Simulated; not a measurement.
# SmSi2Ti2, PBE +U: a self-consistent calculation at fixed positions

Program: an electronic-structure code (development build), plane waves with its own PAW datasets. The cell is a known structure type with other elements put in, at an estimated volume. It was generated, and needn't be a real material.

## Input

Lengths are in Å, energies in eV and positions fractional. Keys for the starting density, mixing and convergence are left out.

```yaml
crystal:
  lattice:
    - [0.0, 4.06552648, 0.0]
    - [4.06552648, 0.0, 0.0]
    - [2.03276374, 2.03276374, -5.05068442]
  atoms:
    - { symbol: Sm, position: [0.0, 0.0, 0.0], spin: 5.0 }
    - { symbol: Si, position: [0.373, 0.373, 0.254], spin: 0.0 }
    - { symbol: Si, position: [0.627, 0.627, 0.746], spin: 0.0 }
    - { symbol: Ti, position: [0.75, 0.25, 0.5], spin: -1.0 }
    - { symbol: Ti, position: [0.25, 0.75, 0.5], spin: 1.0 }
kpoints:
  mp_grid: { grid: [5, 5, 4], shift: [0.5, 0.5, 0.0] }
magnetization:
  spin_polarized: true
scf:
  occupations: { method: cold, width: 0.0955 }
hamiltonian:
  pseudopotentials: { kind: paw }
  xc: pbe
  hubbard:
    projectors: all-electron-ortho-atomic
    sites:
      - { species: Sm, l: f, u_eff: 7.29 }
      - { species: Ti, l: d, u_eff: 3.15 }
basis:
  ecutwfc: 420
```

## Result

- Free energy: -14509.2083 eV per cell, -2901.8417 eV per atom (its zero depends on the PAW datasets)
- Energy extrapolated to zero smearing: -14509.2079 eV per cell
- Valence electrons: 48
- k-points at the start of the run: 33
- Spin: collinear
- Total spin moment of the cell: about 5.3 μB

Electrons near each atom are the smooth valence density's integral over a sphere (radii in Å: Sm 1.40, Si 1.40, Ti 1.40). The spheres may overlap, only waves up to 11 Å⁻¹ are summed, and the values aren't ionic charges. The spin moments are the program's own, from other spheres that don't overlap.

| Atom | Electrons | Spin moment, μB |
|---|---|---|
| Sm 1 | 13.68 | 5.11 |
| Si 2 | 3.95 | -0.02 |
| Si 3 | 3.95 | -0.02 |
| Ti 4 | 11.39 | 0.21 |
| Ti 5 | 11.39 | -0.15 |

Long-wave Fourier components of the smooth valence density, as its integral over the cell times exp(-iG·r), in electrons:

| h k l | d, Å | Re | Im |
|---|---|---|---|
| 0 0 1 | 5.051 | -7.50 | 0.00 |
| 0 1 0 | 3.772 | 7.84 | 0.00 |
| 0 1 1 | 3.772 | 7.83 | 0.00 |
| 1 0 0 | 3.772 | 7.84 | 0.00 |
| 1 0 1 | 3.772 | 7.83 | 0.00 |
| 1 1 1 | 2.875 | -3.85 | 0.00 |
| 1 -1 0 | 2.875 | -3.84 | 0.00 |
| 0 1 2 | 2.593 | 8.39 | 0.00 |
| 1 0 2 | 2.593 | 8.39 | 0.00 |
| 0 1 -1 | 2.593 | 8.40 | 0.00 |
| 1 0 -1 | 2.593 | 8.40 | 0.00 |
| 0 0 2 | 2.525 | 18.3 | 0.00 |
| 1 1 0 | 2.498 | 19.2 | 0.00 |
| 1 1 2 | 2.498 | 19.2 | 0.00 |

A later search on this cell and these settings reached a lower state, so the state above isn't the ground state. An open f shell has many self-consistent states, and a run often ends in a higher one.
